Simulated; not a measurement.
# Ru4Pr2Ge4, PBE: a self-consistent calculation at fixed positions

Program: an electronic-structure code (development build), plane waves with its own PAW datasets. The cell matches entry 1538019 of the Crystallography Open Database, at 0.999 times its volume per atom.

## Input

Lengths are in Å, energies in eV and positions fractional. Keys for the starting density, mixing and convergence are left out.

```yaml
crystal:
  lattice:
    - [0.0, 0.0, 10.01926372]
    - [-4.26183608, 4.26183608, 0.0]
    - [2.13091804, 2.13091804, -5.00963186]
  atoms:
    - { symbol: Ru, position: [0.0, 0.75, 0.5], spin: 2.0 }
    - { symbol: Ru, position: [0.5, 0.25, 0.5], spin: 2.0 }
    - { symbol: Ru, position: [0.0, 0.25, 0.5], spin: 2.0 }
    - { symbol: Ru, position: [0.5, 0.75, 0.5], spin: 2.0 }
    - { symbol: Pr, position: [0.0, 0.0, 0.0], spin: 2.0 }
    - { symbol: Pr, position: [0.5, 0.5, 0.0], spin: 2.0 }
    - { symbol: Ge, position: [0.375, 0.0, 0.0] }
    - { symbol: Ge, position: [0.875, 0.5, 0.0] }
    - { symbol: Ge, position: [0.125, 0.5, 0.0] }
    - { symbol: Ge, position: [0.625, 0.0, 0.0] }
kpoints:
  mp_grid: { grid: [4, 3, 6], shift: [0.0, 0.5, 0.0] }
magnetization:
  spin_polarized: true
scf:
  occupations: { method: fermi_dirac, width: 0.0102 }
hamiltonian:
  pseudopotentials: { kind: paw }
  xc: pbe
basis:
  ecutwfc: 420
```

## Result

- Free energy: -54569.9675 eV per cell, -5456.9968 eV per atom (its zero depends on the PAW datasets)
- Energy extrapolated to zero smearing: -54569.9659 eV per cell
- Valence electrons: 146
- k-points at the start of the run: 38 (the crystal's symmetry wasn't imposed)
- Spin: collinear
- Total spin moment of the cell: about 4.4 μB

Electrons near each atom are the smooth valence density's integral over a sphere (radii in Å: Ru 1.40, Pr 1.40, Ge 1.40). The spheres may overlap, only waves up to 11 Å⁻¹ are summed, and the values aren't ionic charges. The spin moments are the program's own, from other spheres that don't overlap.

| Atom | Electrons | Spin moment, μB |
|---|---|---|
| Ru 1 | 15.32 | -0.07 |
| Ru 2 | 15.32 | -0.07 |
| Ru 3 | 15.32 | -0.07 |
| Ru 4 | 15.32 | -0.07 |
| Pr 5 | 10.40 | 2.10 |
| Pr 6 | 10.40 | 2.10 |
| Ge 7 | 13.47 | 0.00 |
| Ge 8 | 13.47 | 0.00 |
| Ge 9 | 13.47 | 0.00 |
| Ge 10 | 13.47 | 0.00 |

Long-wave Fourier components of the smooth valence density, as its integral over the cell times exp(-iG·r), in electrons:

| h k l | d, Å | Re | Im |
|---|---|---|---|
| 2 0 -1 | 5.010 | -34.5 | 0.00 |
| 1 1 0 | 3.922 | -15.9 | 0.00 |
| 1 1 -1 | 3.922 | -15.9 | 0.00 |
| 1 -1 0 | 3.922 | -15.9 | 0.00 |
| 1 -1 -1 | 3.922 | -15.9 | 0.00 |
| 0 0 1 | 3.014 | 11.2 | 0.00 |
| 0 2 0 | 3.014 | 11.2 | 0.00 |
| 3 1 -2 | 2.629 | 34.3 | 0.00 |
| 3 1 -1 | 2.629 | 34.3 | 0.00 |
| 3 -1 -2 | 2.629 | 34.3 | 0.00 |
| 3 -1 -1 | 2.629 | 34.3 | 0.00 |
| 2 0 0 | 2.582 | 41.8 | 0.00 |
| 2 0 -2 | 2.582 | 41.8 | 0.00 |
| 2 2 -1 | 2.582 | 41.8 | 0.00 |

This state isn't known to be the ground state. An open f shell has many self-consistent states, and a run often ends in a higher one.
